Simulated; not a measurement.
# Mg2Sb2Ba, a composed functional: a self-consistent calculation at fixed positions

Program: an electronic-structure code (development build), plane waves with its own PAW datasets. The cell is strained, with displaced atoms. It was generated, and needn't be a real material.

## Input

Lengths are in Å, energies in eV and positions fractional. Keys for the starting density, mixing and convergence are left out.

```yaml
crystal:
  lattice:
    - [2.324593, 4.273229, -0.099352]
    - [-2.315675, 4.268081, -0.027413]
    - [-0.122161, -0.124281, 8.484027]
  atoms:
    - { symbol: Mg, position: [0.329486, 0.337962, 0.619479] }
    - { symbol: Mg, position: [0.670638, 0.672185, 0.371729] }
    - { symbol: Sb, position: [0.315258, 0.339214, 0.268484] }
    - { symbol: Sb, position: [0.678156, 0.664625, 0.733647] }
    - { symbol: Ba, position: [0.998311, 0.99719, 0.997145] }
kpoints:
  mp_grid: { grid: [3, 3, 1], shift: [0, 0, 0] }
magnetization:
  spin_polarized: false
scf:
  occupations: { method: fermi_dirac, width: 0.0214 }
hamiltonian:
  pseudopotentials: { kind: paw }
  xc: { preset: r2scan0, exx: 0.39 }
basis:
  ecutwfc: 500
```

## Result

The hybrid ran on the mesh above. Its free energy and density were then corrected to a 5×5×2 mesh, by adding the change that an r2SCAN run showed between the two meshes.

- Free energy: -22820.2562 eV per cell, -4564.0512 eV per atom (its zero depends on the PAW datasets)
- Valence electrons: 60
- k-points at the start of the run: 5
- Spin: not polarised

Electrons near each atom are the smooth valence density's integral over a sphere (radii in Å: Mg 1.40, Sb 1.40, Ba 1.40). The spheres may overlap, only waves up to 11 Å⁻¹ are summed, and the values aren't ionic charges.

| Atom | Electrons |
|---|---|
| Mg 1 | 8.78 |
| Mg 2 | 8.79 |
| Sb 3 | 13.25 |
| Sb 4 | 13.24 |
| Ba 5 | 7.31 |

Long-wave Fourier components of the smooth valence density, as its integral over the cell times exp(-iG·r), in electrons:

| h k l | d, Å | Re | Im |
|---|---|---|---|
| 0 0 1 | 8.478 | -7.97 | -0.19 |
| 1 1 0 | 4.269 | -15.7 | 0.32 |
| 0 0 2 | 4.239 | -16.6 | 0.51 |
| 1 0 0 | 4.079 | -11.6 | -0.14 |
| 0 1 0 | 4.074 | -14.2 | 0.48 |
| 1 1 -1 | 3.859 | 3.50 | -1.11 |
| 1 1 1 | 3.769 | 20.1 | 0.27 |
| 1 0 -1 | 3.735 | 20.5 | 0.64 |
| 0 1 1 | 3.689 | 2.84 | 0.42 |
| 0 1 -1 | 3.654 | 19.5 | 0.13 |
| 1 0 1 | 3.619 | 1.38 | 0.28 |
| 1 1 -2 | 3.053 | 4.45 | 1.34 |
| 1 0 -2 | 3.000 | 19.5 | -0.64 |
| 1 1 2 | 2.965 | 21.6 | 0.44 |

This state isn't known to be the ground state.
